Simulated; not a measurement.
# In2C2Ir, PBE: a self-consistent calculation at fixed positions

Program: an electronic-structure code (development build), plane waves with its own PAW datasets. The cell is a known structure type with other elements put in, then strained and with its atoms displaced. It was generated, and needn't be a real material.

## Input

Lengths are in Å, energies in eV and positions fractional. Keys for the starting density, mixing and convergence are left out.

```yaml
crystal:
  lattice:
    - [3.697954, -0.031528, -0.007642]
    - [-1.876281, 3.151527, -0.019218]
    - [-0.013163, -0.045825, 6.245853]
  atoms:
    - { symbol: In, position: [0.287299, 0.66264, 0.356362] }
    - { symbol: In, position: [0.647769, 0.254266, 0.616409] }
    - { symbol: C, position: [0.328666, 0.662982, 0.72471] }
    - { symbol: C, position: [0.696184, 0.368306, 0.211496] }
    - { symbol: Ir, position: [0.937948, 0.002828, 0.981831] }
kpoints:
  mp_grid: { grid: [6, 6, 3], shift: [0.0, 0.0, 0.0] }
magnetization:
  spin_polarized: false
scf:
  occupations: { method: fermi_dirac, width: 0.0632 }
  lower_state_search: "off"
hamiltonian:
  pseudopotentials: { kind: paw }
  xc: pbe
basis:
  ecutwfc: 420
```

## Result

- Free energy: -23622.4795 eV per cell, -4724.4959 eV per atom (its zero depends on the PAW datasets)
- Energy extrapolated to zero smearing: -23622.4606 eV per cell
- Valence electrons: 51
- k-points at the start of the run: 56
- Spin: not polarised

Electrons near each atom are the smooth valence density's integral over a sphere (radii in Å: In 1.40, C 1.06, Ir 1.40). The spheres may overlap, only waves up to 11 Å⁻¹ are summed, and the values aren't ionic charges.

| Atom | Electrons |
|---|---|
| In 1 | 11.95 |
| In 2 | 12.05 |
| C 3 | 3.70 |
| C 4 | 3.57 |
| Ir 5 | 15.60 |

Long-wave Fourier components of the smooth valence density, as its integral over the cell times exp(-iG·r), in electrons:

| h k l | d, Å | Re | Im |
|---|---|---|---|
| 0 0 1 | 6.245 | -0.12 | 0.46 |
| 1 -1 0 | 3.209 | -4.71 | 4.86 |
| 1 0 0 | 3.161 | 1.05 | 2.77 |
| 0 1 0 | 3.135 | 3.11 | -1.01 |
| 0 0 2 | 3.123 | 4.63 | 0.24 |
| 1 -1 1 | 2.859 | 18.7 | 4.30 |
| 1 -1 -1 | 2.850 | 13.2 | 2.03 |
| 1 0 -1 | 2.833 | 18.6 | 5.34 |
| 0 1 -1 | 2.819 | 5.47 | -3.47 |
| 1 0 1 | 2.808 | 7.03 | 3.48 |
| 0 1 1 | 2.785 | 17.5 | 4.78 |
| 1 -1 2 | 2.242 | -0.06 | 3.86 |
| 1 0 -2 | 2.234 | -2.00 | 0.37 |
| 1 -1 -2 | 2.234 | 15.7 | -1.11 |

This state isn't known to be the ground state.
